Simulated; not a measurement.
# F4V2, PBE: a self-consistent calculation at fixed positions

Program: an electronic-structure code (development build), plane waves with its own PAW datasets. The cell is strained, with displaced atoms. It was generated, and needn't be a real material.

## Input

Lengths are in Å, energies in eV and positions fractional. Keys for the starting density, mixing and convergence are left out.

```yaml
crystal:
  lattice:
    - [4.715755, -0.050221, 0.042492]
    - [-0.050221, 4.660132, 0.057384]
    - [0.02862, 0.038651, 3.22339]
  atoms:
    - { symbol: F, position: [0.28738, 0.323064, 0.015649] }
    - { symbol: F, position: [0.197224, 0.792784, 0.493333] }
    - { symbol: F, position: [0.71867, 0.712308, 0.956348] }
    - { symbol: F, position: [0.786099, 0.171616, 0.526617] }
    - { symbol: V, position: [0.999769, 0.032517, 0.984036] }
    - { symbol: V, position: [0.499288, 0.478569, 0.475876] }
kpoints:
  mp_grid: { grid: [4, 4, 6], shift: [0.5, 0.0, 0.0] }
magnetization:
  spin_polarized: false
scf:
  occupations: { method: fermi_dirac }
  lower_state_search: "off"
hamiltonian:
  pseudopotentials: { kind: paw }
  xc: pbe
basis:
  ecutwfc: 420
```

## Result

- Free energy: -9058.5600 eV per cell, -1509.7600 eV per atom (its zero depends on the PAW datasets)
- Energy extrapolated to zero smearing: -9058.3649 eV per cell
- Valence electrons: 54
- k-points at the start of the run: 48
- Spin: not polarised

Electrons near each atom are the smooth valence density's integral over a sphere (radii in Å: F 0.96, V 1.40). The spheres may overlap, only waves up to 11 Å⁻¹ are summed, and the values aren't ionic charges.

| Atom | Electrons |
|---|---|
| F 1 | 6.80 |
| F 2 | 6.72 |
| F 3 | 6.73 |
| F 4 | 6.78 |
| V 5 | 12.63 |
| V 6 | 12.37 |

Long-wave Fourier components of the smooth valence density, as its integral over the cell times exp(-iG·r), in electrons:

| h k l | d, Å | Re | Im |
|---|---|---|---|
| 1 0 0 | 4.714 | 0.78 | 0.20 |
| 0 1 0 | 4.658 | 0.26 | -2.47 |
| 1 -1 0 | 3.350 | 19.9 | 2.22 |
| 1 1 0 | 3.278 | 19.0 | 2.52 |
| 0 0 1 | 3.222 | -0.12 | 1.25 |
| 1 0 1 | 2.683 | 7.49 | 1.83 |
| 0 1 1 | 2.681 | 7.08 | 1.38 |
| 1 0 -1 | 2.638 | 13.1 | -1.98 |
| 0 1 -1 | 2.620 | 8.59 | -2.91 |
| 2 0 0 | 2.357 | -2.45 | -0.42 |
| 1 1 1 | 2.333 | -15.6 | -3.32 |
| 0 2 0 | 2.329 | -0.54 | -0.82 |
| 1 -1 -1 | 2.328 | 16.8 | 2.71 |
| 1 -1 1 | 2.317 | 15.2 | 2.73 |

This state isn't known to be the ground state.
